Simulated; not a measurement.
# CsCrP2S7, revPBE +U: a self-consistent calculation at fixed positions

Program: an electronic-structure code (development build), plane waves with its own PAW datasets. The cell is a slab in vacuum. It was generated, and needn't be a real material.

## Input

Lengths are in Å, energies in eV and positions fractional. Keys for the starting density, mixing and convergence are left out.

```yaml
crystal:
  lattice:
    - [6.806286, 0.0, 0.0]
    - [0.589802, -6.581992, 0.0]
    - [0.0, 0.0, 22.16234]
  atoms:
    - { symbol: Cs, position: [0.088429, 0.048618, 0.59113278], spin: 0.0 }
    - { symbol: Cr, position: [0.539992, 0.504606, 0.47124275], spin: 3.0 }
    - { symbol: P, position: [0.661057, 0.635377, 0.60538237], spin: 0.0 }
    - { symbol: P, position: [0.470712, 0.03563, 0.4303429], spin: 0.0 }
    - { symbol: S, position: [0.835854, 0.625265, 0.52561547], spin: 0.0 }
    - { symbol: S, position: [0.241436, 0.313284, 0.43262754], spin: 0.0 }
    - { symbol: S, position: [0.39351, 0.501449, 0.57710636], spin: 0.0 }
    - { symbol: S, position: [0.682475, 0.12481, 0.46392876], spin: 0.0 }
    - { symbol: S, position: [0.71055, 0.557891, 0.38353351], spin: 0.0 }
    - { symbol: S, position: [0.327399, 0.811543, 0.46068226], spin: 0.0 }
    - { symbol: S, position: [0.603296, 0.946629, 0.61646649], spin: 0.0 }
kpoints:
  mp_grid: { grid: [3, 3, 1], shift: [0.0, 0.5, 0.0] }
magnetization:
  spin_polarized: true
scf:
  occupations: { method: gaussian, width: 0.0228 }
  lower_state_search: "off"
hamiltonian:
  pseudopotentials: { kind: paw }
  xc: revpbe
  hubbard:
    projectors: all-electron-ortho-atomic
    sites: [{ species: Cr, l: d, u_eff: 6.31 }]
efield:
  axis: 3
  dipole_correction: true
  amplitude: 0.101
basis:
  ecutwfc: 420
```

## Result

- Free energy: -16904.6209 eV per cell, -1536.7837 eV per atom (its zero depends on the PAW datasets)
- Energy extrapolated to zero smearing: -16904.6209 eV per cell
- Valence electrons: 75
- k-points at the start of the run: 5
- Spin: collinear
- Total spin moment of the cell: about 1.0 μB

Electrons near each atom are the smooth valence density's integral over a sphere (radii in Å: Cs 1.40, Cr 1.40, P 1.39, S 1.32). The spheres may overlap, only waves up to 11 Å⁻¹ are summed, and the values aren't ionic charges. The spin moments are the program's own, from other spheres that don't overlap.

| Atom | Electrons | Spin moment, μB |
|---|---|---|
| Cs 1 | 6.69 | 0.00 |
| Cr 2 | 13.17 | 3.25 |
| P 3 | 4.85 | -0.08 |
| P 4 | 5.53 | 0.00 |
| S 5 | 5.32 | -0.19 |
| S 6 | 5.13 | -0.26 |
| S 7 | 5.27 | -0.14 |
| S 8 | 5.71 | -0.03 |
| S 9 | 5.01 | -0.78 |
| S 10 | 5.49 | -0.07 |
| S 11 | 5.32 | -0.10 |

Eigenvalues of the Hubbard occupation matrices (spin up; spin down):

- Cr 2 3d: 0.64 0.67 0.96 0.98 0.99; 0.03 0.04 0.04 0.12 0.17

Long-wave Fourier components of the smooth valence density, as its integral over the cell times exp(-iG·r), in electrons:

| h k l | d, Å | Re | Im |
|---|---|---|---|
| 0 0 1 | 22.162 | -66.0 | 1.62 |
| 0 0 2 | 11.081 | 43.6 | -0.65 |
| 0 0 3 | 7.387 | -17.9 | -3.71 |
| 1 0 0 | 6.779 | -23.4 | 6.50 |
| 0 1 0 | 6.582 | -9.85 | 4.00 |
| 1 0 1 | 6.483 | 21.1 | -1.91 |
| 1 0 -1 | 6.483 | 21.2 | -8.11 |
| 0 1 1 | 6.310 | 6.72 | 2.41 |
| 0 1 -1 | 6.310 | 12.9 | -8.69 |
| 1 0 2 | 5.783 | -15.3 | -4.77 |
| 1 0 -2 | 5.783 | -15.8 | 8.35 |
| 0 1 2 | 5.659 | -4.55 | -6.55 |
| 0 1 -2 | 5.659 | -14.8 | 9.04 |
| 0 0 4 | 5.541 | -1.12 | 10.0 |

This state isn't known to be the ground state.
